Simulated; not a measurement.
# HfCo, HSE06: a self-consistent calculation at fixed positions

Program: an electronic-structure code (development build), plane waves with its own PAW datasets. The cell is strained, with displaced atoms. It was generated, and needn't be a real material.

## Input

Lengths are in Å, energies in eV and positions fractional. Keys for the starting density, mixing and convergence are left out.

```yaml
crystal:
  lattice:
    - [3.108947, 0.001698, 0.084001]
    - [0.001698, 3.138832, -0.049916]
    - [0.084001, -0.049916, 3.144984]
  atoms:
    - { symbol: Hf, position: [0.510554, 0.494964, 0.501362] }
    - { symbol: Co, position: [0.002078, 0.993748, 0.005988], spin: 3.0 }
kpoints:
  mp_grid: { grid: [6, 6, 6], shift: [0, 0, 0] }
magnetization:
  spin_polarized: true
scf:
  occupations: { method: cold, width: 0.0109 }
hamiltonian:
  pseudopotentials: { kind: paw }
  xc: hse06
basis:
  ecutwfc: 420
```

## Result

- Free energy: -20846.6694 eV per cell, -10423.3347 eV per atom (its zero depends on the PAW datasets)
- Energy extrapolated to zero smearing: -20846.6694 eV per cell
- Valence electrons: 43
- k-points at the start of the run: 112
- Spin: collinear
- Total spin moment of the cell: about 1.0 μB

Electrons near each atom are the smooth valence density's integral over a sphere (radii in Å: Hf 1.40, Co 1.39). The spheres may overlap, only waves up to 11 Å⁻¹ are summed, and the values aren't ionic charges. The spin moments are the program's own, from other spheres that don't overlap.

| Atom | Electrons | Spin moment, μB |
|---|---|---|
| Hf 1 | 24.13 | -0.23 |
| Co 2 | 16.95 | 1.66 |

Long-wave Fourier components of the smooth valence density, as its integral over the cell times exp(-iG·r), in electrons:

| h k l | d, Å | Re | Im |
|---|---|---|---|
| 0 0 1 | 3.140 | -4.96 | -0.34 |
| 0 1 0 | 3.138 | -4.95 | -0.06 |
| 1 0 0 | 3.106 | -4.85 | 1.01 |
| 1 0 1 | 2.270 | 24.4 | -1.57 |
| 0 1 -1 | 2.256 | 24.2 | 1.36 |
| 1 1 0 | 2.210 | 23.8 | -0.19 |
| 1 -1 0 | 2.205 | 23.7 | -1.85 |
| 0 1 1 | 2.185 | 23.6 | 0.32 |
| 1 0 -1 | 2.151 | 23.2 | -0.51 |
| 1 -1 1 | 1.858 | -2.21 | 0.38 |
| 1 1 1 | 1.821 | -2.10 | 0.37 |
| 1 1 -1 | 1.794 | -2.03 | 0.82 |
| 1 -1 -1 | 1.755 | -1.84 | 0.79 |
| 0 0 2 | 1.570 | 15.9 | -0.71 |

This state isn't known to be the ground state.
